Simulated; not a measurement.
# Cu4Sm2, r2SCAN: a self-consistent calculation at fixed positions

Program: an electronic-structure code (development build), plane waves with its own PAW datasets. The cell is a known structure type with other elements put in, then strained and with its atoms displaced. It was generated, and needn't be a real material.

## Input

Lengths are in Å, energies in eV and positions fractional. Keys for the starting density, mixing and convergence are left out.

```yaml
crystal:
  lattice:
    - [-2.23737, 3.521706, 3.81483]
    - [4.474378, -0.005695, 0.005185]
    - [2.228235, 3.471057, -3.772219]
  atoms:
    - { symbol: Cu, position: [0.226032, 0.162695, 0.887189] }
    - { symbol: Cu, position: [0.605815, 0.156881, 0.292896] }
    - { symbol: Cu, position: [0.777194, 0.825016, 0.114074] }
    - { symbol: Cu, position: [0.387689, 0.833129, 0.714025] }
    - { symbol: Sm, position: [0.792624, 0.542886, 0.715693] }
    - { symbol: Sm, position: [0.206565, 0.458965, 0.290022] }
kpoints:
  mp_grid: { grid: [4, 5, 4], shift: [0.5, 0.5, 0.5] }
magnetization:
  spin_polarized: false
scf:
  occupations: { method: fermi_dirac }
  lower_state_search: standard
hamiltonian:
  pseudopotentials: { kind: paw }
  xc: r2scan
basis:
  ecutwfc: 500
```

## Result

- Free energy: -43032.1510 eV per cell, -7172.0252 eV per atom (its zero depends on the PAW datasets)
- Energy extrapolated to zero smearing: -43031.9924 eV per cell
- Valence electrons: 108
- k-points at the start of the run: 40
- Spin: not polarised

Electrons near each atom are the smooth valence density's integral over a sphere (radii in Å: Cu 1.40, Sm 1.40). The spheres may overlap, only waves up to 11 Å⁻¹ are summed, and the values aren't ionic charges.

| Atom | Electrons |
|---|---|
| Cu 1 | 18.50 |
| Cu 2 | 18.51 |
| Cu 3 | 18.48 |
| Cu 4 | 18.52 |
| Sm 5 | 13.75 |
| Sm 6 | 13.75 |

Long-wave Fourier components of the smooth valence density, as its integral over the cell times exp(-iG·r), in electrons:

| h k l | d, Å | Re | Im |
|---|---|---|---|
| 1 0 0 | 5.174 | -14.5 | -0.59 |
| 0 0 1 | 5.113 | 11.8 | 0.18 |
| 0 1 0 | 3.859 | 12.0 | 1.26 |
| 1 -1 -1 | 3.851 | 12.6 | -1.06 |
| 1 0 -1 | 3.796 | -11.9 | -0.09 |
| 1 -1 0 | 3.773 | -0.36 | -1.14 |
| 0 1 1 | 3.764 | -1.07 | 0.76 |
| 1 0 1 | 3.496 | 29.1 | -0.06 |
| 1 1 0 | 2.684 | -25.8 | -0.40 |
| 2 -1 -1 | 2.682 | -26.2 | 1.07 |
| 0 1 -1 | 2.670 | 20.8 | 0.87 |
| 1 -1 -2 | 2.662 | 19.9 | 1.14 |
| 2 -1 0 | 2.599 | 34.7 | 0.69 |
| 1 1 1 | 2.596 | 34.4 | 0.34 |

This state isn't known to be the ground state.
